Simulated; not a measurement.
# Li2Mn2Ni2O8, PBE: a self-consistent calculation at fixed positions

Program: an electronic-structure code (development build), plane waves with its own PAW datasets. The cell is a known structure type with other elements put in, at an estimated volume. It was generated, and needn't be a real material.

## Input

Lengths are in Å, energies in eV and positions fractional. Keys for the starting density, mixing and convergence are left out.

```yaml
crystal:
  lattice:
    - [2.87649479, 4.36255134, 0.0]
    - [2.87649479, -4.36255134, 0.0]
    - [0.0, 0.0, -6.3507466]
  atoms:
    - { symbol: Li, position: [0.6637, 0.3363, 0.75] }
    - { symbol: Li, position: [0.3363, 0.6637, 0.25] }
    - { symbol: Mn, position: [0.0, 0.0, 0.0] }
    - { symbol: Mn, position: [0.0, 0.0, 0.5] }
    - { symbol: Ni, position: [0.35663, 0.64337, 0.75] }
    - { symbol: Ni, position: [0.64337, 0.35663, 0.25] }
    - { symbol: O, position: [0.72025, 0.76075, 0.75] }
    - { symbol: O, position: [0.27975, 0.23925, 0.25] }
    - { symbol: O, position: [0.76075, 0.72025, 0.25] }
    - { symbol: O, position: [0.23925, 0.27975, 0.75] }
    - { symbol: O, position: [0.246, 0.754, 0.96772] }
    - { symbol: O, position: [0.754, 0.246, 0.46772] }
    - { symbol: O, position: [0.754, 0.246, 0.03228] }
    - { symbol: O, position: [0.246, 0.754, 0.53228] }
kpoints:
  mp_grid: { grid: [4, 4, 3], shift: [0.5, 0.5, 0.5] }
magnetization:
  spin_polarized: true
scf:
  occupations: { method: fermi_dirac, width: 0.0239 }
hamiltonian:
  pseudopotentials: { kind: paw }
  xc: pbe
basis:
  ecutwfc: 420
```

## Result

- Free energy: -24420.7039 eV per cell, -1744.3360 eV per atom (its zero depends on the PAW datasets)
- Energy extrapolated to zero smearing: -24420.6990 eV per cell
- Valence electrons: 120
- k-points at the start of the run: 12
- Spin: collinear
- Total spin moment of the cell: about 0.1 μB

Electrons near each atom are the smooth valence density's integral over a sphere (radii in Å: Li 1.40, Mn 1.40, Ni 1.38, O 0.95). The spheres may overlap, only waves up to 11 Å⁻¹ are summed, and the values aren't ionic charges. The spin moments are the program's own, from other spheres that don't overlap.

| Atom | Electrons | Spin moment, μB |
|---|---|---|
| Li 1 | 3.29 | -0.01 |
| Li 2 | 3.29 | -0.01 |
| Mn 3 | 14.03 | 3.36 |
| Mn 4 | 14.03 | 3.36 |
| Ni 5 | 19.73 | -1.76 |
| Ni 6 | 19.73 | -1.76 |
| O 7 | 5.65 | -0.27 |
| O 8 | 5.65 | -0.27 |
| O 9 | 5.65 | -0.27 |
| O 10 | 5.65 | -0.27 |
| O 11 | 5.64 | -0.46 |
| O 12 | 5.64 | -0.46 |
| O 13 | 5.64 | -0.46 |
| O 14 | 5.64 | -0.46 |

Long-wave Fourier components of the smooth valence density, as its integral over the cell times exp(-iG·r), in electrons:

| h k l | d, Å | Re | Im |
|---|---|---|---|
| 0 1 0 | 4.803 | 2.46 | 0.00 |
| 1 0 0 | 4.803 | 2.46 | 0.00 |
| 1 -1 0 | 4.363 | 14.4 | 0.00 |
| 0 1 1 | 3.831 | -23.6 | 0.00 |
| 0 1 -1 | 3.831 | 23.6 | 0.00 |
| 1 0 1 | 3.831 | 23.6 | 0.00 |
| 1 0 -1 | 3.831 | -23.6 | 0.00 |
| 1 -1 1 | 3.596 | -29.1 | 0.00 |
| 1 -1 -1 | 3.596 | 29.1 | 0.00 |
| 0 0 2 | 3.175 | -11.6 | 0.00 |
| 1 1 0 | 2.877 | 49.7 | 0.00 |
| 0 1 2 | 2.649 | 37.6 | 0.00 |
| 0 1 -2 | 2.649 | 37.6 | 0.00 |
| 1 0 2 | 2.649 | 37.6 | 0.00 |

This state isn't known to be the ground state.
